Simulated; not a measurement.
# GdO2K, PBEsol: a self-consistent calculation at fixed positions

Program: an electronic-structure code (development build), plane waves with its own PAW datasets. The cell is a known structure type with other elements put in, at an estimated volume. It was generated, and needn't be a real material.

## Input

Lengths are in Å, energies in eV and positions fractional. Keys for the starting density, mixing and convergence are left out.

```yaml
crystal:
  lattice:
    - [3.465975, 0.0, 0.0]
    - [-1.732988, 3.001624, 0.0]
    - [-1.732988, 1.000541, 6.375783]
  atoms:
    - { symbol: Gd, position: [0.5, 0.5, 0.5] }
    - { symbol: O, position: [0.22, 0.78, 0.66] }
    - { symbol: O, position: [0.78, 0.22, 0.34] }
    - { symbol: K, position: [0.0, 0.0, 0.0] }
kpoints:
  mp_grid: { grid: [6, 6, 3], shift: [0.0, 0.0, 0.5] }
magnetization:
  spin_polarized: false
scf:
  occupations: { method: fermi_dirac }
  lower_state_search: "off"
hamiltonian:
  pseudopotentials: { kind: paw }
  xc: pbesol
basis:
  ecutwfc: 420
```

## Result

- Free energy: -11863.9132 eV per cell, -2965.9783 eV per atom (its zero depends on the PAW datasets)
- Energy extrapolated to zero smearing: -11863.5553 eV per cell
- Valence electrons: 39
- k-points at the start of the run: 34
- Spin: not polarised

Electrons near each atom are the smooth valence density's integral over a sphere (radii in Å: Gd 1.40, O 0.95, K 1.40). The spheres may overlap, only waves up to 11 Å⁻¹ are summed, and the values aren't ionic charges.

| Atom | Electrons |
|---|---|
| Gd 1 | 16.19 |
| O 2 | 5.65 |
| O 3 | 5.65 |
| K 4 | 7.86 |

Long-wave Fourier components of the smooth valence density, as its integral over the cell times exp(-iG·r), in electrons:

| h k l | d, Å | Re | Im |
|---|---|---|---|
| 0 0 1 | 6.376 | -14.2 | 0.00 |
| 0 0 2 | 3.188 | 12.3 | 0.00 |
| 0 1 0 | 2.965 | -3.71 | 0.00 |
| 1 0 0 | 2.965 | -3.71 | 0.00 |
| 1 -1 -1 | 2.965 | -3.71 | 0.00 |
| 0 1 1 | 2.864 | 6.75 | 0.00 |
| 1 0 -1 | 2.864 | 6.75 | 0.00 |
| 1 -1 0 | 2.864 | 6.75 | 0.00 |
| 1 0 1 | 2.542 | 19.1 | 0.00 |
| 1 -1 -2 | 2.542 | 19.1 | 0.00 |
| 0 1 -1 | 2.542 | 19.1 | 0.00 |
| 1 -1 1 | 2.361 | 1.51 | 0.00 |
| 0 1 2 | 2.361 | 1.51 | 0.00 |
| 1 0 -2 | 2.361 | 1.51 | 0.00 |

This state isn't known to be the ground state.
